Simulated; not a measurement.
# FeBr2, PBE: a self-consistent calculation at fixed positions

Program: an electronic-structure code (development build), plane waves with its own PAW datasets. The cell is a known structure type with other elements put in, at an estimated volume. It was generated, and needn't be a real material.

## Input

Lengths are in Å, energies in eV and positions fractional. Keys for the starting density, mixing and convergence are left out.

```yaml
crystal:
  lattice:
    - [3.838356, 0.0, 0.0]
    - [-1.919178, 3.324116, 0.0]
    - [0.0, 0.0, 6.219744]
  atoms:
    - { symbol: Fe, position: [0.0, 0.0, 0.0] }
    - { symbol: Br, position: [0.33333, 0.66667, 0.25] }
    - { symbol: Br, position: [0.66667, 0.33333, 0.75] }
kpoints:
  mp_grid: { grid: [5, 5, 3], shift: [0.0, 0.0, 0.5] }
magnetization:
  spin_polarized: false
scf:
  occupations: { method: methfessel_paxton, width: 0.0153 }
  lower_state_search: "off"
hamiltonian:
  pseudopotentials: { kind: paw }
  xc: pbe
basis:
  ecutwfc: 420
```

## Result

- Free energy: -10046.4837 eV per cell, -3348.8279 eV per atom (its zero depends on the PAW datasets)
- Energy extrapolated to zero smearing: -10046.4837 eV per cell
- Valence electrons: 30
- k-points at the start of the run: 12
- Spin: not polarised

Electrons near each atom are the smooth valence density's integral over a sphere (radii in Å: Fe 1.40, Br 1.40). The spheres may overlap, only waves up to 11 Å⁻¹ are summed, and the values aren't ionic charges.

| Atom | Electrons |
|---|---|
| Fe 1 | 15.07 |
| Br 2 | 5.99 |
| Br 3 | 5.99 |

Long-wave Fourier components of the smooth valence density, as its integral over the cell times exp(-iG·r), in electrons:

| h k l | d, Å | Re | Im |
|---|---|---|---|
| 0 0 1 | 6.220 | 14.6 | 0.00 |
| 0 1 0 | 3.324 | 8.66 | 0.00 |
| 1 0 0 | 3.324 | 8.66 | 0.00 |
| 1 -1 0 | 3.324 | 8.66 | 0.00 |
| 0 0 2 | 3.110 | 5.61 | 0.00 |
| 0 1 1 | 2.932 | 15.9 | 0.00 |
| 0 1 -1 | 2.932 | 6.55 | 0.00 |
| 1 0 1 | 2.932 | 6.55 | 0.00 |
| 1 0 -1 | 2.932 | 15.9 | 0.00 |
| 1 -1 1 | 2.932 | 15.9 | 0.00 |
| 1 -1 -1 | 2.932 | 6.55 | 0.00 |
| 0 1 2 | 2.271 | 10.8 | 0.00 |
| 0 1 -2 | 2.271 | 10.8 | 0.00 |
| 1 0 2 | 2.271 | 10.8 | 0.00 |

This state isn't known to be the ground state.
